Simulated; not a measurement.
# Pd3La, PBE0: a self-consistent calculation at fixed positions

Program: an electronic-structure code (development build), plane waves with its own PAW datasets. The cell matches entry 1538082 of the Crystallography Open Database, at 1.003 times its volume per atom.

## Input

Lengths are in Å, energies in eV and positions fractional. Keys for the starting density, mixing and convergence are left out.

```yaml
crystal:
  lattice:
    - [4.23829501, 0.0, 0.0]
    - [0.0, 4.23829501, 0.0]
    - [0.0, 0.0, 4.23829501]
  atoms:
    - { symbol: Pd, position: [0.0, 0.5, 0.5], spin: 1.0 }
    - { symbol: Pd, position: [0.5, 0.0, 0.5], spin: 1.0 }
    - { symbol: Pd, position: [0.5, 0.5, 0.0], spin: 1.0 }
    - { symbol: La, position: [0.0, 0.0, 0.0], spin: 0.0 }
kpoints:
  mp_grid: { grid: [3, 3, 3], shift: [0, 0, 0] }
magnetization:
  spin_polarized: true
scf:
  occupations: { method: fermi_dirac, width: 0.0293 }
  lower_state_search: full
hamiltonian:
  pseudopotentials: { kind: paw }
  xc: pbe0
basis:
  ecutwfc: 420
```

## Result

The hybrid ran on the mesh above. Its density was then corrected to a 4×4×4 mesh, by adding the change that a PBE run showed between the two meshes.

- Free energy: -27181.2427 eV per cell, -6795.3107 eV per atom (its zero depends on the PAW datasets)
- Energy extrapolated to zero smearing: -27181.2427 eV per cell
- Valence electrons: 65
- Spin: collinear
- Total spin moment of the cell: about 0.1 μB

Electrons near each atom are the smooth valence density's integral over a sphere (radii in Å: Pd 1.40, La 1.40). The spheres may overlap, only waves up to 11 Å⁻¹ are summed, and the values aren't ionic charges. The spin moments are the program's own, from other spheres that don't overlap.

| Atom | Electrons | Spin moment, μB |
|---|---|---|
| Pd 1 | 17.32 | 0.02 |
| Pd 2 | 17.32 | 0.02 |
| Pd 3 | 17.32 | 0.02 |
| La 4 | 8.29 | 0.01 |

Long-wave Fourier components of the smooth valence density, as its integral over the cell times exp(-iG·r), in electrons:

| h k l | d, Å | Re | Im |
|---|---|---|---|
| 0 0 1 | 4.238 | -8.12 | 0.00 |
| 0 1 0 | 4.238 | -8.12 | 0.00 |
| 1 0 0 | 4.238 | -8.12 | 0.00 |
| 0 1 1 | 2.997 | -7.72 | 0.00 |
| 0 1 -1 | 2.997 | -7.72 | 0.00 |
| 1 0 1 | 2.997 | -7.72 | 0.00 |
| 1 0 -1 | 2.997 | -7.72 | 0.00 |
| 1 1 0 | 2.997 | -7.72 | 0.00 |
| 1 -1 0 | 2.997 | -7.72 | 0.00 |
| 1 1 1 | 2.447 | 31.5 | 0.00 |
| 1 1 -1 | 2.447 | 31.5 | 0.00 |
| 1 -1 1 | 2.447 | 31.5 | 0.00 |
| 1 -1 -1 | 2.447 | 31.5 | 0.00 |
| 0 0 2 | 2.119 | 26.0 | 0.00 |

This state isn't known to be the ground state.
